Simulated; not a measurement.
# O4YKCo2, LDA: a self-consistent calculation at fixed positions

Program: an electronic-structure code (development build), plane waves with its own PAW datasets. The cell is a crystal's, with a point defect. It was generated, and needn't be a real material.

## Input

Lengths are in Å, energies in eV and positions fractional. Keys for the starting density, mixing and convergence are left out.

```yaml
crystal:
  lattice:
    - [3.767471, 0.101542, 0.066792]
    - [0.101542, 3.792899, -0.035265]
    - [0.138597, -0.073176, 7.468499]
  atoms:
    - { symbol: O, position: [0.770556, 0.198913, 0.988541] }
    - { symbol: O, position: [0.279987, 0.803151, 0.974987] }
    - { symbol: "Y", position: [0.249301, 0.257182, 0.651759] }
    - { symbol: K, position: [0.728485, 0.800864, 0.32441] }
    - { symbol: Co, position: [0.254259, 0.250237, 0.081399] }
    - { symbol: Co, position: [0.74949, 0.783228, 0.930787] }
    - { symbol: O, position: [0.27563, 0.273307, 0.284871] }
    - { symbol: O, position: [0.736933, 0.781025, 0.701168] }
kpoints:
  mp_grid: { grid: [5, 5, 3], shift: [0.5, 0.5, 0.5] }
magnetization:
  spin_polarized: false
scf:
  occupations: { method: fermi_dirac, width: 0.0195 }
  lower_state_search: "off"
hamiltonian:
  pseudopotentials: { kind: paw }
  xc: lda
basis:
  ecutwfc: 420
```

## Result

- Free energy: -17585.4465 eV per cell, -2198.1808 eV per atom (its zero depends on the PAW datasets)
- Energy extrapolated to zero smearing: -17585.4431 eV per cell
- Valence electrons: 78
- k-points at the start of the run: 38
- Spin: not polarised

Electrons near each atom are the smooth valence density's integral over a sphere (radii in Å: O 0.95, Y 1.40, K 1.40, Co 1.39). The spheres may overlap, only waves up to 11 Å⁻¹ are summed, and the values aren't ionic charges.

| Atom | Electrons |
|---|---|
| O 1 | 5.76 |
| O 2 | 5.69 |
| Y 3 | 8.69 |
| K 4 | 7.97 |
| Co 5 | 18.52 |
| Co 6 | 18.73 |
| O 7 | 5.85 |
| O 8 | 5.63 |

Long-wave Fourier components of the smooth valence density, as its integral over the cell times exp(-iG·r), in electrons:

| h k l | d, Å | Re | Im |
|---|---|---|---|
| 0 0 1 | 7.464 | 27.9 | 0.56 |
| 0 1 0 | 3.788 | 7.86 | -1.14 |
| 1 0 0 | 3.761 | -2.69 | -0.44 |
| 0 0 2 | 3.732 | 11.3 | -0.99 |
| 1 0 1 | 3.410 | -11.1 | 2.16 |
| 0 1 -1 | 3.406 | 16.6 | -0.54 |
| 0 1 1 | 3.350 | -7.21 | 2.07 |
| 1 0 -1 | 3.310 | 11.1 | -0.12 |
| 1 1 0 | 2.745 | -33.4 | 4.28 |
| 1 0 2 | 2.700 | -21.5 | 0.34 |
| 0 1 -2 | 2.686 | 26.4 | -2.59 |
| 0 1 2 | 2.632 | -19.7 | 3.54 |
| 1 0 -2 | 2.602 | 22.5 | 1.35 |
| 1 -1 0 | 2.600 | 31.4 | 6.46 |

This state isn't known to be the ground state.
